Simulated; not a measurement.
# Pt2Sb2, a composed functional: a self-consistent calculation at fixed positions

Program: an electronic-structure code (development build), plane waves with its own PAW datasets. The cell matches entry 1538731 of the Crystallography Open Database, at 1.040 times its volume per atom.

## Input

Lengths are in Å, energies in eV and positions fractional. Keys for the starting density, mixing and convergence are left out.

```yaml
crystal:
  lattice:
    - [2.090169, 3.620279, 0.0]
    - [-2.090169, 3.620279, 0.0]
    - [0.0, 0.0, 5.553184]
  atoms:
    - { symbol: Pt, position: [0.0, 0.0, 0.0] }
    - { symbol: Pt, position: [0.0, 0.0, 0.5] }
    - { symbol: Sb, position: [0.3333, 0.3334, 0.25] }
    - { symbol: Sb, position: [0.6666, 0.6667, 0.75] }
kpoints:
  mp_grid: { grid: [5, 5, 3], shift: [0.0, 0.0, 0.0] }
magnetization:
  spin_polarized: false
scf:
  occupations: { method: gaussian, width: 0.0215 }
  lower_state_search: "off"
hamiltonian:
  pseudopotentials: { kind: paw }
  xc:
    exchange: { pbe: { weight: 1.0, kappa: 1.15, mu: 0.1956 } }
    correlation: lda
basis:
  ecutwfc: 420
```

## Result

- Free energy: -38219.7460 eV per cell, -9554.9365 eV per atom (its zero depends on the PAW datasets)
- Energy extrapolated to zero smearing: -38219.7450 eV per cell
- Valence electrons: 66
- k-points at the start of the run: 18
- Spin: not polarised

Electrons near each atom are the smooth valence density's integral over a sphere (radii in Å: Pt 1.40, Sb 1.40). The spheres may overlap, only waves up to 11 Å⁻¹ are summed, and the values aren't ionic charges.

| Atom | Electrons |
|---|---|
| Pt 1 | 17.15 |
| Pt 2 | 17.15 |
| Sb 3 | 13.16 |
| Sb 4 | 13.16 |

Long-wave Fourier components of the smooth valence density, as its integral over the cell times exp(-iG·r), in electrons:

| h k l | d, Å | Re | Im |
|---|---|---|---|
| 1 1 0 | 3.620 | 15.1 | 0.00 |
| 0 1 0 | 3.620 | 15.1 | 0.00 |
| 1 0 0 | 3.620 | 15.1 | 0.00 |
| 1 1 1 | 3.033 | 15.5 | 0.00 |
| 1 1 -1 | 3.033 | -15.5 | 0.00 |
| 0 1 1 | 3.033 | -15.5 | 0.00 |
| 0 1 -1 | 3.033 | 15.5 | 0.00 |
| 1 0 1 | 3.033 | -15.5 | 0.00 |
| 1 0 -1 | 3.033 | 15.5 | 0.00 |
| 0 0 2 | 2.777 | 3.74 | 0.00 |
| 1 1 2 | 2.203 | 21.5 | 0.00 |
| 1 1 -2 | 2.203 | 21.5 | 0.00 |
| 0 1 2 | 2.203 | 21.5 | 0.00 |
| 0 1 -2 | 2.203 | 21.5 | 0.00 |

This state isn't known to be the ground state.
